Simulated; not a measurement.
# RbBH4, r2SCAN: a self-consistent calculation at fixed positions

Program: an electronic-structure code (development build), plane waves with its own PAW datasets. The cell is strained, with displaced atoms. It was generated, and needn't be a real material.

## Input

Lengths are in Å, energies in eV and positions fractional. Keys for the starting density, mixing and convergence are left out.

```yaml
crystal:
  lattice:
    - [2.661513, 2.659188, -0.050465]
    - [2.558444, -2.55143, -0.014136]
    - [0.047053, 0.027664, -3.726171]
  atoms:
    - { symbol: Rb, position: [0.008465, 0.01397, 0.975143] }
    - { symbol: B, position: [0.491117, 0.516433, 0.507738] }
    - { symbol: H, position: [0.490758, 0.234044, 0.678527] }
    - { symbol: H, position: [0.509536, 0.745687, 0.675756] }
    - { symbol: H, position: [0.230294, 0.514058, 0.314351] }
    - { symbol: H, position: [0.729829, 0.47232, 0.314846] }
kpoints:
  mp_grid: { grid: [5, 5, 5], shift: [0.0, 0.0, 0.5] }
magnetization:
  spin_polarized: false
scf:
  occupations: { method: cold, width: 0.0512 }
  lower_state_search: "off"
hamiltonian:
  pseudopotentials: { kind: paw }
  xc: r2scan
basis:
  ecutwfc: 500
```

## Result

- Free energy: -3499.1101 eV per cell, -583.1850 eV per atom (its zero depends on the PAW datasets)
- Energy extrapolated to zero smearing: -3499.1101 eV per cell
- Valence electrons: 16
- k-points at the start of the run: 63
- Spin: not polarised

Electrons near each atom are the smooth valence density's integral over a sphere (radii in Å: Rb 1.40, B 1.15, H 0.66). The spheres may overlap, only waves up to 11 Å⁻¹ are summed, and the values aren't ionic charges.

| Atom | Electrons |
|---|---|
| Rb 1 | 7.59 |
| B 2 | 3.96 |
| H 3 | 0.84 |
| H 4 | 0.95 |
| H 5 | 0.80 |
| H 6 | 0.87 |

Long-wave Fourier components of the smooth valence density, as its integral over the cell times exp(-iG·r), in electrons:

| h k l | d, Å | Re | Im |
|---|---|---|---|
| 1 0 0 | 3.761 | 1.69 | -0.39 |
| 0 0 1 | 3.725 | 1.88 | 0.88 |
| 0 1 0 | 3.613 | 1.66 | -0.32 |
| 1 0 1 | 2.684 | 5.38 | -0.85 |
| 1 0 -1 | 2.611 | 5.06 | 0.60 |
| 1 1 0 | 2.608 | 4.64 | -0.51 |
| 1 -1 0 | 2.603 | 4.47 | 0.27 |
| 0 1 1 | 2.603 | 4.99 | 1.29 |
| 0 1 -1 | 2.584 | 4.92 | -2.09 |
| 1 1 1 | 2.161 | 1.65 | -0.08 |
| 1 -1 1 | 2.148 | 1.58 | 0.51 |
| 1 -1 -1 | 2.120 | 1.64 | -0.57 |
| 1 1 -1 | 2.112 | 1.41 | -0.41 |
| 2 0 0 | 1.881 | 1.91 | -0.35 |

This state isn't known to be the ground state.
